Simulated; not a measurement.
# N2Ag2O2C2, r2SCAN: a self-consistent calculation at fixed positions

Program: an electronic-structure code (development build), plane waves with its own PAW datasets. The cell matches entry 2310529 of the Crystallography Open Database, at 1.048 times its volume per atom.

## Input

Lengths are in Å, energies in eV and positions fractional. Keys for the starting density, mixing and convergence are left out.

```yaml
crystal:
  lattice:
    - [5.560146, 0.0, 0.0]
    - [0.0, 6.473461, 0.0]
    - [0.0, 0.0, 3.470393]
  atoms:
    - { symbol: "N", position: [0.7865, 0.25, 0.2211] }
    - { symbol: "N", position: [0.2135, 0.75, 0.7789] }
    - { symbol: Ag, position: [0.0, 0.0, 0.0] }
    - { symbol: Ag, position: [0.0, 0.5, 0.0] }
    - { symbol: O, position: [0.3772, 0.25, 0.4415] }
    - { symbol: O, position: [0.6228, 0.75, 0.5585] }
    - { symbol: C, position: [0.5792, 0.25, 0.3259] }
    - { symbol: C, position: [0.4208, 0.75, 0.6741] }
kpoints:
  mp_grid: { grid: [3, 3, 5], shift: [0.5, 0.5, 0.0] }
magnetization:
  spin_polarized: false
scf:
  occupations: { method: fermi_dirac }
  lower_state_search: "off"
hamiltonian:
  pseudopotentials: { kind: paw }
  xc: r2scan
basis:
  ecutwfc: 500
```

## Result

- Free energy: -17615.0441 eV per cell, -2201.8805 eV per atom (its zero depends on the PAW datasets)
- Energy extrapolated to zero smearing: -17615.0441 eV per cell
- Valence electrons: 68
- k-points at the start of the run: 16
- Spin: not polarised

Electrons near each atom are the smooth valence density's integral over a sphere (radii in Å: N 1.02, Ag 1.40, O 0.95, C 1.06). The spheres may overlap, only waves up to 11 Å⁻¹ are summed, and the values aren't ionic charges.

| Atom | Electrons |
|---|---|
| N 1 | 5.39 |
| N 2 | 5.39 |
| Ag 3 | 17.98 |
| Ag 4 | 17.98 |
| O 5 | 5.99 |
| O 6 | 5.99 |
| C 7 | 5.53 |
| C 8 | 5.53 |

Long-wave Fourier components of the smooth valence density, as its integral over the cell times exp(-iG·r), in electrons:

| h k l | d, Å | Re | Im |
|---|---|---|---|
| 1 0 0 | 5.560 | 21.8 | 0.00 |
| 1 1 0 | 4.218 | 3.56 | 0.00 |
| 1 -1 0 | 4.218 | -3.56 | 0.00 |
| 0 0 1 | 3.470 | 17.9 | 0.00 |
| 0 2 0 | 3.237 | 5.55 | 0.00 |
| 0 1 1 | 3.059 | -13.8 | 0.00 |
| 0 1 -1 | 3.059 | 13.8 | 0.00 |
| 1 0 1 | 2.944 | 38.7 | 0.00 |
| 1 0 -1 | 2.944 | 26.7 | 0.00 |
| 1 2 0 | 2.797 | 32.0 | 0.00 |
| 1 -2 0 | 2.797 | 32.0 | 0.00 |
| 2 0 0 | 2.780 | 20.2 | 0.00 |
| 1 1 1 | 2.680 | 9.15 | 0.00 |
| 1 1 -1 | 2.680 | 2.04 | 0.00 |

This state isn't known to be the ground state.
